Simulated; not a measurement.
# SH2, r2SCAN: a self-consistent calculation at fixed positions

Program: an electronic-structure code (development build), plane waves with its own PAW datasets. The system is an isolated atom, molecule or cluster in a periodic box.

## Input

Lengths are in Å, energies in eV and positions fractional. Keys for the starting density, mixing and convergence are left out.

```yaml
crystal:
  lattice:
    - [9.868887, 0.0, 0.0]
    - [0.0, 9.763991, 0.0]
    - [0.0, 0.0, 9.332015]
  atoms:
    - { symbol: S, position: [0.497180433, 0.511512432, 0.550881798] }
    - { symbol: H, position: [0.424685978, 0.429248422, 0.455294419] }
    - { symbol: H, position: [0.575314022, 0.570751578, 0.449118202] }
kpoints:
  mp_grid: { grid: [1, 1, 1], shift: [0.0, 0.0, 0.0] }
magnetization:
  spin_polarized: false
scf:
  occupations: { method: gaussian, width: 0.0181 }
  lower_state_search: "off"
hamiltonian:
  pseudopotentials: { kind: paw }
  xc: r2scan
basis:
  ecutwfc: 500
```

## Result

- Free energy: -937.9402 eV per cell, -312.6467 eV per atom (its zero depends on the PAW datasets)
- Energy extrapolated to zero smearing: -937.9402 eV per cell
- Valence electrons: 8
- k-points at the start of the run: 1
- Spin: not polarised

Electrons near each atom are the smooth valence density's integral over a sphere (radii in Å: S 1.32, H 0.66). The spheres may overlap, only waves up to 11 Å⁻¹ are summed, and the values aren't ionic charges.

| Atom | Electrons |
|---|---|
| S 1 | 5.56 |
| H 2 | 0.71 |
| H 3 | 0.75 |

Long-wave Fourier components of the smooth valence density, as its integral over the cell times exp(-iG·r), in electrons:

| h k l | d, Å | Re | Im |
|---|---|---|---|
| 1 0 0 | 9.869 | -7.25 | -0.10 |
| 0 1 0 | 9.764 | -7.24 | 0.41 |
| 0 0 1 | 9.332 | -7.03 | 1.29 |
| 1 1 0 | 6.941 | 6.37 | -0.29 |
| 1 -1 0 | 6.941 | 6.77 | 0.46 |
| 1 0 1 | 6.781 | 6.40 | -1.11 |
| 1 0 -1 | 6.781 | 6.34 | 1.31 |
| 0 1 1 | 6.746 | 6.27 | -1.55 |
| 0 1 -1 | 6.746 | 6.45 | 0.84 |
| 1 1 1 | 5.569 | -5.52 | 1.48 |
| 1 1 -1 | 5.569 | -5.64 | -0.99 |
| 1 -1 1 | 5.569 | -6.08 | 0.61 |
| 1 -1 -1 | 5.569 | -5.86 | -1.43 |
| 2 0 0 | 4.934 | 5.39 | 0.16 |

This state isn't known to be the ground state.
